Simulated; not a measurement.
# C2Se4, a composed functional: a self-consistent calculation at fixed positions

Program: an electronic-structure code (development build), plane waves with its own PAW datasets. The cell is a known structure type with other elements put in, then strained and with its atoms displaced. It was generated, and needn't be a real material.

## Input

Lengths are in Å, energies in eV and positions fractional. Keys for the starting density, mixing and convergence are left out.

```yaml
crystal:
  lattice:
    - [3.507862, 2.959514, -0.027611]
    - [3.404826, -2.841508, 0.089227]
    - [-0.086387, 0.187606, -9.371686]
  atoms:
    - { symbol: C, position: [0.016728, 0.033976, 0.49215] }
    - { symbol: C, position: [0.460609, 0.532854, 0.014602] }
    - { symbol: Se, position: [0.170659, 0.844903, 0.870125] }
    - { symbol: Se, position: [0.304596, 0.695689, 0.38057] }
    - { symbol: Se, position: [0.825529, 0.184565, 0.116519] }
    - { symbol: Se, position: [0.714148, 0.292321, 0.630874] }
kpoints:
  mp_grid: { grid: [4, 4, 2], shift: [0.0, 0.5, 0.0] }
magnetization:
  spin_polarized: false
scf:
  occupations: { method: fermi_dirac }
  lower_state_search: "off"
hamiltonian:
  pseudopotentials: { kind: paw }
  xc:
    exchange: { pbe: { weight: 1.0, kappa: 0.671, mu: 0.2309 } }
    correlation: lyp
basis:
  ecutwfc: 420
```

## Result

- Free energy: -22381.0844 eV per cell, -3730.1807 eV per atom (its zero depends on the PAW datasets)
- Energy extrapolated to zero smearing: -22381.0298 eV per cell
- Valence electrons: 72
- k-points at the start of the run: 16
- Spin: not polarised

Electrons near each atom are the smooth valence density's integral over a sphere (radii in Å: C 1.06, Se 1.40). The spheres may overlap, only waves up to 11 Å⁻¹ are summed, and the values aren't ionic charges.

| Atom | Electrons |
|---|---|
| C 1 | 3.24 |
| C 2 | 3.06 |
| Se 3 | 14.58 |
| Se 4 | 14.68 |
| Se 5 | 14.55 |
| Se 6 | 14.68 |

Long-wave Fourier components of the smooth valence density, as its integral over the cell times exp(-iG·r), in electrons:

| h k l | d, Å | Re | Im |
|---|---|---|---|
| 0 0 1 | 9.365 | 0.27 | 1.15 |
| 0 0 2 | 4.682 | 6.74 | -0.23 |
| 1 0 0 | 4.519 | 5.05 | -0.45 |
| 0 1 0 | 4.364 | 4.75 | -1.41 |
| 1 0 1 | 4.101 | 6.26 | 2.19 |
| 1 0 -1 | 4.040 | 9.49 | -0.81 |
| 0 1 -1 | 4.022 | 6.67 | -3.07 |
| 0 1 1 | 3.893 | 10.0 | 1.61 |
| 1 1 0 | 3.454 | 51.1 | -3.05 |
| 1 0 2 | 3.283 | 42.0 | -1.01 |
| 0 1 -2 | 3.263 | 41.2 | -1.93 |
| 1 1 -1 | 3.261 | -0.42 | -1.01 |
| 1 0 -2 | 3.221 | -41.1 | -0.36 |
| 1 1 1 | 3.221 | 0.81 | 0.77 |

This state isn't known to be the ground state.
